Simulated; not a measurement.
# Tm4Rb2, PBE: a self-consistent calculation at fixed positions

Program: an electronic-structure code (development build), plane waves with its own PAW datasets. The cell is a known structure type with other elements put in, at an estimated volume. It was generated, and needn't be a real material.

## Input

Lengths are in Å, energies in eV and positions fractional. Keys for the starting density, mixing and convergence are left out.

```yaml
crystal:
  lattice:
    - [4.68235605, 0.0, 0.0]
    - [0.0, 4.68235605, 0.0]
    - [0.0, 0.0, 8.68865699]
  atoms:
    - { symbol: Tm, position: [0.75, 0.25, 0.0], spin: 2.0 }
    - { symbol: Tm, position: [0.25, 0.75, 0.0], spin: -2.0 }
    - { symbol: Tm, position: [0.25, 0.25, 0.3452], spin: 2.0 }
    - { symbol: Tm, position: [0.75, 0.75, 0.6548], spin: -2.0 }
    - { symbol: Rb, position: [0.25, 0.25, 0.71946] }
    - { symbol: Rb, position: [0.75, 0.75, 0.28054] }
kpoints:
  mp_grid: { grid: [4, 4, 2], shift: [0.5, 0.5, 0.5] }
magnetization:
  spin_polarized: true
scf:
  occupations: { method: fermi_dirac, width: 0.0216 }
hamiltonian:
  pseudopotentials: { kind: paw }
  xc: pbe
basis:
  ecutwfc: 420
```

## Result

- Free energy: -58175.6614 eV per cell, -9695.9436 eV per atom (its zero depends on the PAW datasets)
- Energy extrapolated to zero smearing: -58175.6477 eV per cell
- Valence electrons: 110
- k-points at the start of the run: 4
- Spin: collinear
- Total spin moment of the cell: about 0.0 μB

Electrons near each atom are the smooth valence density's integral over a sphere (radii in Å: Tm 1.40, Rb 1.40). The spheres may overlap, only waves up to 11 Å⁻¹ are summed, and the values aren't ionic charges. The spin moments are the program's own, from other spheres that don't overlap.

| Atom | Electrons | Spin moment, μB |
|---|---|---|
| Tm 1 | 20.95 | 1.23 |
| Tm 2 | 20.95 | -1.23 |
| Tm 3 | 20.86 | 1.22 |
| Tm 4 | 20.86 | -1.22 |
| Rb 5 | 7.57 | -0.01 |
| Rb 6 | 7.57 | 0.01 |

Long-wave Fourier components of the smooth valence density, as its integral over the cell times exp(-iG·r), in electrons:

| h k l | d, Å | Re | Im |
|---|---|---|---|
| 0 0 1 | 8.689 | 15.9 | 0.00 |
| 0 0 2 | 4.344 | 12.9 | 0.00 |
| 0 1 1 | 4.122 | -19.2 | 0.00 |
| 0 1 -1 | 4.122 | 19.2 | 0.00 |
| 1 0 1 | 4.122 | -19.2 | 0.00 |
| 1 0 -1 | 4.122 | 19.2 | 0.00 |
| 1 1 0 | 3.311 | -9.15 | 0.00 |
| 1 -1 0 | 3.311 | 9.15 | 0.00 |
| 0 1 2 | 3.185 | 26.8 | 0.00 |
| 0 1 -2 | 3.185 | -26.8 | 0.00 |
| 1 0 2 | 3.185 | 26.8 | 0.00 |
| 1 0 -2 | 3.185 | -26.8 | 0.00 |
| 1 1 1 | 3.094 | 51.5 | 0.00 |
| 1 1 -1 | 3.094 | 51.5 | 0.00 |

This state isn't known to be the ground state. An open f shell has many self-consistent states, and a run often ends in a higher one.
